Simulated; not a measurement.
# DyF, r2SCAN +U: a self-consistent calculation at fixed positions

Program: an electronic-structure code (development build), plane waves with its own PAW datasets. The cell is a known structure type with other elements put in, at an estimated volume. It was generated, and needn't be a real material.

## Input

Lengths are in Å, energies in eV and positions fractional. Keys for the starting density, mixing and convergence are left out.

```yaml
crystal:
  lattice:
    - [0.0, 2.672524, 2.672524]
    - [2.672524, 0.0, 2.672524]
    - [2.672524, 2.672524, 0.0]
  atoms:
    - { symbol: Dy, position: [0.0, 0.0, 0.0] }
    - { symbol: F, position: [0.5, 0.5, 0.5] }
kpoints:
  mp_grid: { grid: [6, 6, 6], shift: [0.0, 0.0, 0.0] }
magnetization:
  spin_polarized: false
scf:
  occupations: { method: gaussian, width: 0.0832 }
hamiltonian:
  pseudopotentials: { kind: paw }
  xc: r2scan
  hubbard:
    projectors: all-electron-ortho-atomic
    sites: [{ species: Dy, l: f, u_eff: 7.11 }]
basis:
  ecutwfc: 500
```

## Result

- Free energy: -11424.0454 eV per cell, -5712.0227 eV per atom (its zero depends on the PAW datasets)
- Energy extrapolated to zero smearing: -11424.0444 eV per cell
- Valence electrons: 27
- k-points at the start of the run: 112 (the crystal's symmetry wasn't imposed)
- Spin: not polarised

Electrons near each atom are the smooth valence density's integral over a sphere (radii in Å: Dy 1.40, F 0.96). The spheres may overlap, only waves up to 11 Å⁻¹ are summed, and the values aren't ionic charges.

| Atom | Electrons |
|---|---|
| Dy 1 | 17.97 |
| F 2 | 6.70 |

Eigenvalues of the Hubbard occupation matrices (for one spin):

- Dy 1 4f: 0.00 0.00 0.99 1.00 1.00 1.00 1.00

Long-wave Fourier components of the smooth valence density, as its integral over the cell times exp(-iG·r), in electrons:

| h k l | d, Å | Re | Im |
|---|---|---|---|
| 0 0 1 | 3.086 | 7.52 | 0.00 |
| 0 1 0 | 3.086 | 7.52 | 0.00 |
| 1 0 0 | 3.086 | 7.52 | 0.00 |
| 1 1 1 | 3.086 | 7.52 | 0.00 |
| 0 1 1 | 2.672 | 16.9 | 0.00 |
| 1 0 1 | 2.672 | 16.9 | 0.00 |
| 1 1 0 | 2.672 | 16.8 | 0.00 |
| 0 1 -1 | 1.890 | 12.0 | 0.00 |
| 1 0 -1 | 1.890 | 12.0 | 0.00 |
| 1 1 2 | 1.890 | 12.0 | 0.00 |
| 1 2 1 | 1.890 | 12.0 | 0.00 |
| 1 -1 0 | 1.890 | 11.9 | 0.00 |
| 2 1 1 | 1.890 | 12.0 | 0.00 |
| 1 1 -1 | 1.612 | 3.38 | 0.00 |

This state isn't known to be the ground state.
